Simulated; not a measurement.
# Tl3LaSi4O2N4, a composed functional: a self-consistent calculation at fixed positions

Program: an electronic-structure code (development build), plane waves with its own PAW datasets. The cell is a stack of two films. It was generated, and needn't be a real material.

## Input

Lengths are in Å, energies in eV and positions fractional. Keys for the starting density, mixing and convergence are left out.

```yaml
crystal:
  lattice:
    - [4.683806, -0.097747, -0.000521]
    - [0.10172, -4.962207, -0.071707]
    - [-0.001138, 0.150645, 10.344325]
  atoms:
    - { symbol: Tl, position: [0.277999, 0.450152, 0.328108] }
    - { symbol: Tl, position: [0.27972, 0.939985, 0.11593] }
    - { symbol: Tl, position: [0.771099, 0.43294, 0.119102] }
    - { symbol: La, position: [0.747845, 0.939281, 0.336048] }
    - { symbol: Si, position: [0.939988, 0.557837, 0.869728] }
    - { symbol: Si, position: [0.446413, 0.181906, 0.569808] }
    - { symbol: Si, position: [0.941216, 0.016922, 0.714464] }
    - { symbol: Si, position: [0.43167, 0.739246, 0.727845] }
    - { symbol: O, position: [0.9833, 0.225465, 0.817432] }
    - { symbol: O, position: [0.466254, 0.472704, 0.624274] }
    - { symbol: "N", position: [0.587181, 0.613636, 0.869169] }
    - { symbol: "N", position: [0.079363, 0.143226, 0.565626] }
    - { symbol: "N", position: [0.578552, 0.982798, 0.683607] }
    - { symbol: "N", position: [0.090476, 0.749077, 0.751844] }
kpoints:
  mp_grid: { grid: [4, 4, 2], shift: [0.0, 0.5, 0.5] }
magnetization:
  spin_polarized: false
scf:
  occupations: { method: fermi_dirac }
  lower_state_search: "off"
hamiltonian:
  pseudopotentials: { kind: paw }
  xc: { exchange: { b88: 0.87, pbe: 0.13 }, correlation: lyp }
basis:
  ecutwfc: 420
```

## Result

- Free energy: -45903.4614 eV per cell, -3278.8187 eV per atom (its zero depends on the PAW datasets)
- Energy extrapolated to zero smearing: -45903.3883 eV per cell
- Valence electrons: 98
- k-points at the start of the run: 16
- Spin: not polarised

Electrons near each atom are the smooth valence density's integral over a sphere (radii in Å: Tl 1.40, La 1.40, Si 1.40, O 0.95, N 1.02). The spheres may overlap, only waves up to 11 Å⁻¹ are summed, and the values aren't ionic charges.

| Atom | Electrons |
|---|---|
| Tl 1 | 11.37 |
| Tl 2 | 11.28 |
| Tl 3 | 11.34 |
| La 4 | 8.24 |
| Si 5 | 5.17 |
| Si 6 | 6.11 |
| Si 7 | 7.36 |
| Si 8 | 7.04 |
| O 9 | 6.04 |
| O 10 | 6.02 |
| N 11 | 5.10 |
| N 12 | 5.00 |
| N 13 | 5.62 |
| N 14 | 5.63 |

Long-wave Fourier components of the smooth valence density, as its integral over the cell times exp(-iG·r), in electrons:

| h k l | d, Å | Re | Im |
|---|---|---|---|
| 0 0 1 | 10.341 | 0.29 | -0.15 |
| 0 0 2 | 5.170 | -18.8 | -9.88 |
| 0 1 0 | 4.957 | -2.48 | -2.12 |
| 1 0 0 | 4.681 | -2.38 | -3.34 |
| 0 1 -1 | 4.522 | -1.28 | 2.30 |
| 0 1 1 | 4.421 | -6.01 | 8.61 |
| 1 0 1 | 4.265 | 1.96 | 8.21 |
| 1 0 -1 | 4.263 | 7.28 | 3.21 |
| 0 1 -2 | 3.631 | 3.28 | 1.92 |
| 0 1 2 | 3.528 | -2.46 | -11.8 |
| 1 1 0 | 3.476 | 6.51 | -8.40 |
| 1 0 2 | 3.471 | -3.77 | 6.90 |
| 1 0 -2 | 3.469 | 0.14 | -5.73 |
| 0 0 3 | 3.447 | 1.18 | -8.95 |

This state isn't known to be the ground state.
